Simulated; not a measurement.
# Y2In2O6, a composed functional: a self-consistent calculation at fixed positions

Program: an electronic-structure code (development build), plane waves with its own PAW datasets. The cell is a known structure type with other elements put in, then strained and with its atoms displaced. It was generated, and needn't be a real material.

## Input

Lengths are in Å, energies in eV and positions fractional. Keys for the starting density, mixing and convergence are left out.

```yaml
crystal:
  lattice:
    - [1.924113, 3.342824, -0.004425]
    - [-1.900186, 3.329009, -0.010218]
    - [0.016559, -0.024168, 11.046852]
  atoms:
    - { symbol: "Y", position: [0.005531, 0.984985, 0.004407] }
    - { symbol: "Y", position: [0.997871, 0.012139, 0.50889] }
    - { symbol: In, position: [0.353838, 0.322455, 0.254394] }
    - { symbol: In, position: [0.682773, 0.663915, 0.753158] }
    - { symbol: O, position: [0.001166, 0.010654, 0.255734] }
    - { symbol: O, position: [0.99302, 0.995783, 0.746462] }
    - { symbol: O, position: [0.357854, 0.299777, 0.072237] }
    - { symbol: O, position: [0.67173, 0.66935, 0.562843] }
    - { symbol: O, position: [0.351652, 0.312045, 0.422377] }
    - { symbol: O, position: [0.636343, 0.665946, 0.916773] }
kpoints:
  mp_grid: { grid: [5, 5, 2], shift: [0.0, 0.0, 0.5] }
magnetization:
  spin_polarized: false
scf:
  occupations: { method: fermi_dirac }
  lower_state_search: "off"
hamiltonian:
  pseudopotentials: { kind: paw }
  xc: { exchange: r2scan, correlation: pbesol }
basis:
  ecutwfc: 500
```

## Result

- Free energy: -22406.0869 eV per cell, -2240.6087 eV per atom (its zero depends on the PAW datasets)
- Energy extrapolated to zero smearing: -22406.0869 eV per cell
- Valence electrons: 84
- k-points at the start of the run: 25
- Spin: not polarised

Electrons near each atom are the smooth valence density's integral over a sphere (radii in Å: Y 1.40, In 1.40, O 0.95). The spheres may overlap, only waves up to 11 Å⁻¹ are summed, and the values aren't ionic charges.

| Atom | Electrons |
|---|---|
| Y 1 | 8.76 |
| Y 2 | 8.83 |
| In 3 | 11.98 |
| In 4 | 12.00 |
| O 5 | 5.71 |
| O 6 | 5.72 |
| O 7 | 5.80 |
| O 8 | 5.79 |
| O 9 | 5.85 |
| O 10 | 5.87 |

Long-wave Fourier components of the smooth valence density, as the integral over the cell of the density times exp(-iG·r), in electrons:

| h k l | d, Å | Re | Im |
|---|---|---|---|
| 0 0 1 | 11.047 | -0.72 | 0.13 |
| 0 0 2 | 5.523 | -2.31 | 0.91 |
| 0 0 3 | 3.682 | -0.27 | 0.28 |
| 1 1 0 | 3.336 | 3.68 | 0.10 |
| 1 0 0 | 3.328 | 1.60 | 1.29 |
| 0 1 0 | 3.308 | 5.35 | -1.11 |
| 1 1 -1 | 3.197 | -19.9 | 0.39 |
| 1 1 1 | 3.189 | 21.1 | -0.14 |
| 1 0 1 | 3.187 | -21.7 | 1.24 |
| 1 0 -1 | 3.186 | 19.7 | -2.59 |
| 0 1 -1 | 3.173 | 22.1 | 1.84 |
| 0 1 1 | 3.164 | -21.9 | -0.21 |
| 1 1 -2 | 2.861 | 2.43 | -0.26 |
| 1 0 2 | 2.851 | 2.30 | -2.96 |

This state isn't known to be the ground state.
